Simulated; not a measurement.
# Au2SnLi, r2SCAN: a self-consistent calculation at fixed positions

Program: an electronic-structure code (development build), plane waves with its own PAW datasets. The cell is a known structure type with other elements put in, then strained and with its atoms displaced. It was generated, and needn't be a real material.

## Input

Lengths are in Å, energies in eV and positions fractional. Keys for the starting density, mixing and convergence are left out.

```yaml
crystal:
  lattice:
    - [0.00156, 3.323529, 3.30147]
    - [3.317126, 0.001784, 3.301247]
    - [3.332066, 3.338247, -0.013157]
  atoms:
    - { symbol: Au, position: [0.272018, 0.223253, 0.211602] }
    - { symbol: Au, position: [0.753021, 0.790734, 0.713782] }
    - { symbol: Sn, position: [0.530303, 0.474371, 0.480524] }
    - { symbol: Li, position: [0.017537, 0.99675, 0.977628] }
kpoints:
  mp_grid: { grid: [5, 5, 5], shift: [0.0, 0.5, 0.5] }
magnetization:
  spin_polarized: false
scf:
  occupations: { method: fermi_dirac, width: 0.0209 }
  lower_state_search: "off"
hamiltonian:
  pseudopotentials: { kind: paw }
  xc: r2scan
basis:
  ecutwfc: 500
```

## Result

- Free energy: -32572.0409 eV per cell, -8143.0102 eV per atom (its zero depends on the PAW datasets)
- Energy extrapolated to zero smearing: -32572.0389 eV per cell
- Valence electrons: 55
- k-points at the start of the run: 63
- Spin: not polarised

Electrons near each atom are the smooth valence density's integral over a sphere (radii in Å: Au 1.40, Sn 1.40, Li 1.40). The spheres may overlap, only waves up to 11 Å⁻¹ are summed, and the values aren't ionic charges.

| Atom | Electrons |
|---|---|
| Au 1 | 17.88 |
| Au 2 | 17.90 |
| Sn 3 | 12.28 |
| Li 4 | 2.71 |

Long-wave Fourier components of the smooth valence density, as its integral over the cell times exp(-iG·r), in electrons:

| h k l | d, Å | Re | Im |
|---|---|---|---|
| 0 0 1 | 3.851 | -7.42 | -0.87 |
| 1 1 1 | 3.830 | -12.0 | -1.30 |
| 1 0 0 | 3.828 | -9.13 | 1.73 |
| 0 1 0 | 3.828 | -1.61 | -1.76 |
| 1 0 1 | 3.330 | -14.5 | -4.53 |
| 0 1 1 | 3.324 | -14.1 | -1.92 |
| 1 1 0 | 3.308 | -14.2 | 2.66 |
| 1 1 2 | 2.358 | 24.6 | 7.72 |
| 0 1 -1 | 2.351 | 24.9 | -4.81 |
| 1 0 -1 | 2.349 | 24.6 | -7.87 |
| 1 -1 0 | 2.347 | 24.8 | -2.96 |
| 2 1 1 | 2.342 | 25.7 | -0.11 |
| 1 2 1 | 2.340 | 24.3 | 2.81 |
| 1 0 2 | 2.012 | -3.17 | 0.23 |

This state isn't known to be the ground state.
